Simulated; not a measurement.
# Cl2Ag5S3P, PBE: a self-consistent calculation at fixed positions

Program: an electronic-structure code (development build), plane waves with its own PAW datasets. The cell is a crystal's, with a point defect. It was generated, and needn't be a real material.

## Input

Lengths are in Å, energies in eV and positions fractional. Keys for the starting density, mixing and convergence are left out.

```yaml
crystal:
  lattice:
    - [-7.56163, -0.072023, 0.014937]
    - [-0.012617, -0.001213, 6.365276]
    - [0.047852, 5.661448, 3.181558]
  atoms:
    - { symbol: Cl, position: [0.490038, 0.308114, 0.610279] }
    - { symbol: Cl, position: [0.477171, 0.957358, 0.352904] }
    - { symbol: Ag, position: [0.777319, 0.683966, 0.40002] }
    - { symbol: Ag, position: [0.220774, 0.055407, 0.62608] }
    - { symbol: Ag, position: [0.212036, 0.708328, 0.379999] }
    - { symbol: Ag, position: [0.791837, 0.077341, 0.60439] }
    - { symbol: S, position: [0.989214, 0.117854, 0.299633] }
    - { symbol: Ag, position: [0.519882, 0.373233, 0.014407] }
    - { symbol: S, position: [0.816206, 0.668257, 0.96548] }
    - { symbol: S, position: [0.234594, 0.639412, 0.026895] }
    - { symbol: P, position: [0.995583, 0.451222, 0.009727] }
kpoints:
  mp_grid: { grid: [3, 3, 3], shift: [0.5, 0.5, 0.0] }
magnetization:
  spin_polarized: false
scf:
  occupations: { method: fermi_dirac }
  lower_state_search: "off"
hamiltonian:
  pseudopotentials: { kind: paw }
  xc: pbe
basis:
  ecutwfc: 420
```

## Result

- Free energy: -43574.1286 eV per cell, -3961.2844 eV per atom (its zero depends on the PAW datasets)
- Energy extrapolated to zero smearing: -43574.1272 eV per cell
- Valence electrons: 132
- k-points at the start of the run: 14
- Spin: not polarised

Electrons near each atom are the smooth valence density's integral over a sphere (radii in Å: Cl 1.28, Ag 1.40, S 1.32, P 1.39). The spheres may overlap, only waves up to 11 Å⁻¹ are summed, and the values aren't ionic charges.

| Atom | Electrons |
|---|---|
| Cl 1 | 6.17 |
| Cl 2 | 6.23 |
| Ag 3 | 17.78 |
| Ag 4 | 17.91 |
| Ag 5 | 17.90 |
| Ag 6 | 17.98 |
| S 7 | 5.50 |
| Ag 8 | 17.86 |
| S 9 | 5.67 |
| S 10 | 5.31 |
| P 11 | 5.40 |

Long-wave Fourier components of the smooth valence density, as its integral over the cell times exp(-iG·r), in electrons:

| h k l | d, Å | Re | Im |
|---|---|---|---|
| 1 0 0 | 7.561 | -2.97 | 0.81 |
| 0 0 1 | 5.661 | -30.4 | -6.17 |
| 0 1 0 | 5.549 | 5.83 | 5.54 |
| 0 1 1 | 5.548 | -8.22 | 4.17 |
| 1 0 -1 | 4.574 | -13.5 | 0.88 |
| 1 1 0 | 4.501 | 14.8 | 11.3 |
| 1 0 1 | 4.491 | -15.6 | -1.48 |
| 1 -1 -1 | 4.486 | 2.23 | -15.8 |
| 1 1 1 | 4.460 | 5.58 | 12.3 |
| 1 -1 0 | 4.447 | 7.25 | -20.1 |
| 2 0 0 | 3.780 | -29.3 | 1.15 |
| 0 1 -1 | 3.247 | -50.8 | -30.3 |
| 0 1 2 | 3.246 | -56.6 | -26.3 |
| 0 2 1 | 3.183 | 2.91 | 53.8 |

This state isn't known to be the ground state.
